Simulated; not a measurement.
# NbCrF6, a composed functional: a self-consistent calculation at fixed positions

Program: an electronic-structure code (development build), plane waves with its own PAW datasets. The cell is a slab in vacuum. It was generated, and needn't be a real material.

## Input

Lengths are in Å, energies in eV and positions fractional. Keys for the starting density, mixing and convergence are left out.

```yaml
crystal:
  lattice:
    - [5.765319, 0.0, 0.0]
    - [2.70339, -4.800642, 0.0]
    - [0.0, 0.0, 17.3358]
  atoms:
    - { symbol: Nb, position: [0.70553, 0.852599, 0.156259], spin: 1.0 }
    - { symbol: Cr, position: [0.422467, 0.470575, 0.038303], spin: 3.0 }
    - { symbol: F, position: [0.815239, 0.003259, 0.226015], spin: 0.0 }
    - { symbol: F, position: [0.88163, 0.476937, 0.223503], spin: 0.0 }
    - { symbol: F, position: [0.589465, 0.662546, 0.105138], spin: 0.0 }
    - { symbol: F, position: [0.575287, 0.158451, 0.095716], spin: 0.0 }
    - { symbol: F, position: [0.415438, 0.953659, 0.227217], spin: 0.0 }
    - { symbol: F, position: [0.07573, 0.685624, 0.120516], spin: 0.0 }
kpoints:
  mp_grid: { grid: [4, 4, 1], shift: [0.0, 0.0, 0.0] }
magnetization:
  spin_polarized: true
scf:
  occupations: { method: fermi_dirac }
hamiltonian:
  pseudopotentials: { kind: paw }
  xc: { exchange: rpbe, correlation: lda }
basis:
  ecutwfc: 420
```

## Result

- Free energy: -12932.3599 eV per cell, -1616.5450 eV per atom (its zero depends on the PAW datasets)
- Energy extrapolated to zero smearing: -12932.3417 eV per cell
- Valence electrons: 69
- k-points at the start of the run: 10
- Spin: collinear
- Total spin moment of the cell: about 5.0 μB

Electrons near each atom are the smooth valence density's integral over a sphere (radii in Å: Nb 1.40, Cr 1.40, F 0.96). The spheres may overlap, only waves up to 11 Å⁻¹ are summed, and the values aren't ionic charges. The spin moments are the program's own, from other spheres that don't overlap.

| Atom | Electrons | Spin moment, μB |
|---|---|---|
| Nb 1 | 13.02 | 0.03 |
| Cr 2 | 13.33 | 3.12 |
| F 3 | 6.80 | 0.01 |
| F 4 | 6.65 | 0.00 |
| F 5 | 6.91 | 0.02 |
| F 6 | 6.92 | 0.02 |
| F 7 | 6.69 | 0.01 |
| F 8 | 6.76 | 0.02 |

Long-wave Fourier components of the smooth valence density, as its integral over the cell times exp(-iG·r), in electrons:

| h k l | d, Å | Re | Im |
|---|---|---|---|
| 0 0 1 | 17.336 | 39.6 | -47.6 |
| 0 0 2 | 8.668 | -8.18 | -42.6 |
| 0 0 3 | 5.779 | -18.1 | -9.54 |
| 1 0 0 | 5.024 | -16.5 | 14.2 |
| 1 1 0 | 4.861 | -5.80 | 13.0 |
| 1 0 1 | 4.825 | -1.02 | 9.20 |
| 1 0 -1 | 4.825 | -30.6 | -1.50 |
| 0 1 0 | 4.801 | -2.17 | 11.9 |
| 1 1 1 | 4.680 | 7.30 | 23.8 |
| 1 1 -1 | 4.680 | -1.78 | 2.22 |
| 0 1 1 | 4.627 | 1.90 | 0.05 |
| 0 1 -1 | 4.627 | -19.5 | 12.2 |
| 1 0 2 | 4.346 | -1.92 | -1.89 |
| 1 0 -2 | 4.346 | -23.1 | -23.3 |

This state isn't known to be the ground state.
